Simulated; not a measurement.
# O6Au4, r2SCAN: a self-consistent calculation at fixed positions

Program: an electronic-structure code (development build), plane waves with its own PAW datasets. The cell is strained, with displaced atoms. It was generated, and needn't be a real material.

## Input

Lengths are in Å, energies in eV and positions fractional. Keys for the starting density, mixing and convergence are left out.

```yaml
crystal:
  lattice:
    - [0.000911, 0.002143, 3.939387]
    - [0.008957, -5.392916, 1.966756]
    - [6.560104, -0.011438, -1.968172]
  atoms:
    - { symbol: O, position: [0.812894, 0.001759, 0.994728] }
    - { symbol: O, position: [0.552637, 0.507068, 0.508019] }
    - { symbol: O, position: [0.939163, 0.53381, 0.155607] }
    - { symbol: O, position: [0.286508, 0.485698, 0.833501] }
    - { symbol: O, position: [0.517854, 0.0244, 0.350663] }
    - { symbol: O, position: [0.209091, 0.971678, 0.670869] }
    - { symbol: Au, position: [0.597827, 0.729098, 0.896242] }
    - { symbol: Au, position: [0.419693, 0.273422, 0.095175] }
    - { symbol: Au, position: [0.431113, 0.229366, 0.598365] }
    - { symbol: Au, position: [0.051221, 0.757427, 0.403748] }
kpoints:
  mp_grid: { grid: [5, 4, 3], shift: [0.5, 0.0, 0.0] }
magnetization:
  spin_polarized: false
scf:
  occupations: { method: fermi_dirac }
  lower_state_search: "off"
hamiltonian:
  pseudopotentials: { kind: paw }
  xc: r2scan
basis:
  ecutwfc: 500
```

## Result

- Free energy: -56050.5412 eV per cell, -5605.0541 eV per atom (its zero depends on the PAW datasets)
- Energy extrapolated to zero smearing: -56050.5393 eV per cell
- Valence electrons: 112
- k-points at the start of the run: 31
- Spin: not polarised

Electrons near each atom are the smooth valence density's integral over a sphere (radii in Å: O 0.95, Au 1.40). The spheres may overlap, only waves up to 11 Å⁻¹ are summed, and the values aren't ionic charges.

| Atom | Electrons |
|---|---|
| O 1 | 5.58 |
| O 2 | 5.59 |
| O 3 | 5.62 |
| O 4 | 5.57 |
| O 5 | 5.58 |
| O 6 | 5.57 |
| Au 7 | 17.98 |
| Au 8 | 17.83 |
| Au 9 | 17.94 |
| Au 10 | 17.92 |

Long-wave Fourier components of the smooth valence density, as the integral over the cell of the density times exp(-iG·r), in electrons:

| h k l | d, Å | Re | Im |
|---|---|---|---|
| 0 0 1 | 6.561 | -0.31 | 2.00 |
| 0 1 0 | 5.394 | -1.60 | 1.12 |
| 0 1 1 | 4.173 | -6.05 | 0.24 |
| 0 1 -1 | 4.160 | -5.29 | -1.24 |
| 1 0 -1 | 3.563 | -10.4 | 25.9 |
| 1 0 0 | 3.562 | -24.5 | -9.36 |
| 1 1 0 | 3.562 | -13.2 | 27.4 |
| 1 1 -1 | 3.559 | -24.3 | -11.1 |
| 0 0 2 | 3.280 | 17.6 | 0.40 |
| 1 1 1 | 2.826 | 3.66 | -4.62 |
| 1 0 -2 | 2.826 | 2.92 | -5.02 |
| 1 0 1 | 2.825 | -3.93 | -1.35 |
| 1 1 -2 | 2.822 | -5.54 | 3.55 |
| 0 1 2 | 2.807 | -38.7 | -0.37 |

This state isn't known to be the ground state.
